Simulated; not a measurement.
# ScNi3B2, a composed functional: a self-consistent calculation at fixed positions

Program: an electronic-structure code (development build), plane waves with its own PAW datasets. The cell is a known structure type with other elements put in, then strained and with its atoms displaced. It was generated, and needn't be a real material.

## Input

Lengths are in Å, energies in eV and positions fractional. Keys for the starting density, mixing and convergence are left out.

```yaml
crystal:
  lattice:
    - [4.861412, -0.082175, -0.198519]
    - [-2.501872, 4.153286, 0.062429]
    - [-0.120882, -0.025897, 3.043621]
  atoms:
    - { symbol: Sc, position: [0.001751, 0.999966, 0.015431] }
    - { symbol: Ni, position: [0.48666, 0.992936, 0.509517] }
    - { symbol: Ni, position: [0.496646, 0.497816, 0.520549] }
    - { symbol: Ni, position: [0.994264, 0.482833, 0.501015] }
    - { symbol: B, position: [0.302011, 0.654675, 0.978326] }
    - { symbol: B, position: [0.656526, 0.32848, 0.974408] }
kpoints:
  mp_grid: { grid: [5, 5, 6], shift: [0.0, 0.0, 0.0] }
magnetization:
  spin_polarized: false
scf:
  occupations: { method: gaussian, width: 0.0316 }
  lower_state_search: "off"
hamiltonian:
  pseudopotentials: { kind: paw }
  xc: { exchange: r2scan, correlation: pbesol }
basis:
  ecutwfc: 500
```

## Result

- Free energy: -20009.9230 eV per cell, -3334.9872 eV per atom (its zero depends on the PAW datasets)
- Energy extrapolated to zero smearing: -20009.9221 eV per cell
- Valence electrons: 71
- k-points at the start of the run: 76
- Spin: not polarised

Electrons near each atom are the smooth valence density's integral over a sphere (radii in Å: Sc 1.40, Ni 1.38, B 1.15). The spheres may overlap, only waves up to 11 Å⁻¹ are summed, and the values aren't ionic charges.

| Atom | Electrons |
|---|---|
| Sc 1 | 9.60 |
| Ni 2 | 18.55 |
| Ni 3 | 18.46 |
| Ni 4 | 18.67 |
| B 5 | 3.20 |
| B 6 | 3.18 |

Long-wave Fourier components of the smooth valence density, as its integral over the cell times exp(-iG·r), in electrons:

| h k l | d, Å | Re | Im |
|---|---|---|---|
| 1 -1 0 | 4.241 | -9.64 | 0.35 |
| 1 0 0 | 4.112 | -9.20 | -1.39 |
| 0 1 0 | 4.110 | -9.49 | -1.30 |
| 0 0 1 | 3.036 | -31.9 | 2.55 |
| 1 -1 -1 | 2.543 | 16.7 | -0.73 |
| 1 0 -1 | 2.539 | 16.7 | 3.63 |
| 0 1 -1 | 2.465 | 16.3 | 2.50 |
| 2 -1 0 | 2.424 | -5.37 | 1.88 |
| 1 -2 0 | 2.422 | -5.44 | -2.02 |
| 0 1 1 | 2.419 | 16.1 | -0.69 |
| 1 -1 1 | 2.401 | 16.2 | -0.50 |
| 1 0 1 | 2.356 | 16.0 | -2.13 |
| 1 1 0 | 2.350 | -5.12 | -2.54 |
| 2 -2 0 | 2.121 | 36.6 | -0.75 |

This state isn't known to be the ground state.
